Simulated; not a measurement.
# CsZn4B3, PBE: a self-consistent calculation at fixed positions

Program: an electronic-structure code (development build), plane waves with its own PAW datasets. The cell is a known structure type with other elements put in, then strained and with its atoms displaced. It was generated, and needn't be a real material.

## Input

Lengths are in Å, energies in eV and positions fractional. Keys for the starting density, mixing and convergence are left out.

```yaml
crystal:
  lattice:
    - [3.764222, -0.004362, 0.001906]
    - [-0.004362, 3.784893, -0.007111]
    - [0.004731, -0.017652, 9.368229]
  atoms:
    - { symbol: Cs, position: [0.00434, 0.010459, 0.49939] }
    - { symbol: Zn, position: [0.995144, 0.472914, 0.164252] }
    - { symbol: Zn, position: [0.5044, 0.009136, 0.150797] }
    - { symbol: Zn, position: [8.6e-05, 0.516334, 0.842151] }
    - { symbol: Zn, position: [0.491623, 0.994177, 0.836356] }
    - { symbol: B, position: [0.494865, 0.502711, 0.298157] }
    - { symbol: B, position: [0.481545, 0.502764, 0.705401] }
    - { symbol: B, position: [0.999361, 0.985008, 0.999733] }
kpoints:
  mp_grid: { grid: [5, 5, 2], shift: [0.0, 0.5, 0.5] }
magnetization:
  spin_polarized: false
scf:
  occupations: { method: gaussian, width: 0.228 }
  lower_state_search: "off"
hamiltonian:
  pseudopotentials: { kind: paw }
  xc: pbe
basis:
  ecutwfc: 420
```

## Result

- Free energy: -19408.5231 eV per cell, -2426.0654 eV per atom (its zero depends on the PAW datasets)
- Energy extrapolated to zero smearing: -19408.4757 eV per cell
- Valence electrons: 66
- k-points at the start of the run: 25
- Spin: not polarised

Electrons near each atom are the smooth valence density's integral over a sphere (radii in Å: Cs 1.40, Zn 1.40, B 1.15). The spheres may overlap, only waves up to 11 Å⁻¹ are summed, and the values aren't ionic charges.

| Atom | Electrons |
|---|---|
| Cs 1 | 6.77 |
| Zn 2 | 11.44 |
| Zn 3 | 11.45 |
| Zn 4 | 11.48 |
| Zn 5 | 11.48 |
| B 6 | 2.42 |
| B 7 | 2.47 |
| B 8 | 2.52 |

Long-wave Fourier components of the smooth valence density, as its integral over the cell times exp(-iG·r), in electrons:

| h k l | d, Å | Re | Im |
|---|---|---|---|
| 0 0 1 | 9.368 | 18.0 | 0.26 |
| 0 0 2 | 4.684 | -12.8 | -0.16 |
| 0 1 0 | 3.785 | 2.69 | -0.87 |
| 1 0 0 | 3.764 | 2.56 | -0.34 |
| 0 1 -1 | 3.514 | 1.97 | -0.52 |
| 0 1 1 | 3.505 | -3.67 | 0.49 |
| 1 0 1 | 3.494 | -0.65 | -0.39 |
| 1 0 -1 | 3.492 | -2.63 | 0.83 |
| 0 0 3 | 3.123 | -33.4 | -1.13 |
| 0 1 -2 | 2.949 | 9.70 | 1.15 |
| 0 1 2 | 2.938 | 4.11 | -0.67 |
| 1 0 2 | 2.936 | 6.24 | 0.92 |
| 1 0 -2 | 2.933 | 4.66 | -0.70 |
| 1 -1 0 | 2.672 | -25.9 | 0.12 |

This state isn't known to be the ground state.
